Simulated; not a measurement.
# Tl3Tm, PBE: a self-consistent calculation at fixed positions

Program: an electronic-structure code (development build), plane waves with its own PAW datasets. The cell is a known structure type with other elements put in, then strained and with its atoms displaced. It was generated, and needn't be a real material.

## Input

Lengths are in Å, energies in eV and positions fractional. Keys for the starting density, mixing and convergence are left out.

```yaml
crystal:
  lattice:
    - [4.66749, 0.00048, 0.034615]
    - [0.00048, 4.590322, 0.027528]
    - [0.034615, 0.027528, 4.705931]
  atoms:
    - { symbol: Tl, position: [0.986947, 0.464171, 0.530194] }
    - { symbol: Tl, position: [0.4913, 0.996756, 0.468448] }
    - { symbol: Tl, position: [0.511123, 0.50807, 0.006853] }
    - { symbol: Tm, position: [0.006206, 0.999661, 0.991487] }
kpoints:
  mp_grid: { grid: [4, 4, 4], shift: [0.0, 0.5, 0.0] }
magnetization:
  spin_polarized: false
scf:
  occupations: { method: fermi_dirac }
  lower_state_search: "off"
hamiltonian:
  pseudopotentials: { kind: paw }
  xc: pbe
basis:
  ecutwfc: 420
```

## Result

- Free energy: -47244.5463 eV per cell, -11811.1366 eV per atom (its zero depends on the PAW datasets)
- Energy extrapolated to zero smearing: -47244.3495 eV per cell
- Valence electrons: 62
- k-points at the start of the run: 32
- Spin: not polarised

Electrons near each atom are the smooth valence density's integral over a sphere (radii in Å: Tl 1.40, Tm 1.40). The spheres may overlap, only waves up to 11 Å⁻¹ are summed, and the values aren't ionic charges.

| Atom | Electrons |
|---|---|
| Tl 1 | 11.36 |
| Tl 2 | 11.36 |
| Tl 3 | 11.36 |
| Tm 4 | 20.89 |

Long-wave Fourier components of the smooth valence density, as its integral over the cell times exp(-iG·r), in electrons:

| h k l | d, Å | Re | Im |
|---|---|---|---|
| 0 0 1 | 4.705 | 9.72 | 0.53 |
| 1 0 0 | 4.667 | 9.36 | 0.19 |
| 0 1 0 | 4.590 | 9.59 | -1.44 |
| 1 0 1 | 3.338 | 8.83 | 3.86 |
| 0 1 1 | 3.305 | 9.14 | 0.25 |
| 1 0 -1 | 3.289 | 9.08 | -4.45 |
| 1 1 0 | 3.273 | 9.24 | -4.38 |
| 1 -1 0 | 3.272 | 8.99 | 0.01 |
| 0 1 -1 | 3.266 | 8.37 | 3.57 |
| 1 1 1 | 2.711 | 32.8 | 1.62 |
| 1 -1 1 | 2.689 | 32.4 | -0.78 |
| 1 -1 -1 | 2.684 | 32.7 | -1.95 |
| 1 1 -1 | 2.663 | 31.7 | 0.33 |
| 0 0 2 | 2.353 | 27.6 | 1.08 |

This state isn't known to be the ground state.
